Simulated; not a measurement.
# Si2Ru3La, PBE: a self-consistent calculation at fixed positions

Program: an electronic-structure code (development build), plane waves with its own PAW datasets. The cell is a known structure type with other elements put in, then strained and with its atoms displaced. It was generated, and needn't be a real material.

## Input

Lengths are in Å, energies in eV and positions fractional. Keys for the starting density, mixing and convergence are left out.

```yaml
crystal:
  lattice:
    - [3.034953, 5.190143, 0.091008]
    - [-2.871974, 5.096047, 0.112898]
    - [-0.01174, 0.063137, 3.290101]
  atoms:
    - { symbol: Si, position: [0.321657, 0.355443, 0.007817] }
    - { symbol: Si, position: [0.649083, 0.678188, 0.003502] }
    - { symbol: Ru, position: [0.511676, 0.498405, 0.481332] }
    - { symbol: Ru, position: [0.508217, 0.974651, 0.5497] }
    - { symbol: Ru, position: [0.985255, 0.514989, 0.504864] }
    - { symbol: La, position: [0.979688, 0.998759, 0.023372] }
kpoints:
  mp_grid: { grid: [4, 4, 6], shift: [0.0, 0.5, 0.0] }
magnetization:
  spin_polarized: false
scf:
  occupations: { method: fermi_dirac }
  lower_state_search: "off"
hamiltonian:
  pseudopotentials: { kind: paw }
  xc: pbe
basis:
  ecutwfc: 420
```

## Result

- Free energy: -25160.5927 eV per cell, -4193.4321 eV per atom (its zero depends on the PAW datasets)
- Energy extrapolated to zero smearing: -25160.5324 eV per cell
- Valence electrons: 67
- k-points at the start of the run: 48
- Spin: not polarised

Electrons near each atom are the smooth valence density's integral over a sphere (radii in Å: Si 1.40, Ru 1.40, La 1.40). The spheres may overlap, only waves up to 11 Å⁻¹ are summed, and the values aren't ionic charges.

| Atom | Electrons |
|---|---|
| Si 1 | 3.97 |
| Si 2 | 4.75 |
| Ru 3 | 15.52 |
| Ru 4 | 15.55 |
| Ru 5 | 15.40 |
| La 6 | 8.24 |

Long-wave Fourier components of the smooth valence density, as its integral over the cell times exp(-iG·r), in electrons:

| h k l | d, Å | Re | Im |
|---|---|---|---|
| 1 0 0 | 5.192 | -8.64 | 3.66 |
| 1 1 0 | 5.138 | -8.26 | -1.23 |
| 0 1 0 | 5.050 | -8.66 | 3.61 |
| 0 0 1 | 3.288 | -23.5 | 1.55 |
| 2 1 0 | 3.005 | -3.74 | 2.22 |
| 1 -1 0 | 2.952 | -3.50 | 0.39 |
| 1 2 0 | 2.923 | -3.59 | -2.65 |
| 1 1 1 | 2.820 | 11.7 | -2.74 |
| 1 0 1 | 2.794 | 11.0 | -3.53 |
| 0 1 1 | 2.789 | 11.5 | 1.12 |
| 1 0 -1 | 2.762 | 11.0 | 0.36 |
| 0 1 -1 | 2.723 | 12.2 | -5.00 |
| 1 1 -1 | 2.722 | 10.6 | 6.39 |
| 2 0 0 | 2.596 | 26.9 | 0.03 |

This state isn't known to be the ground state.
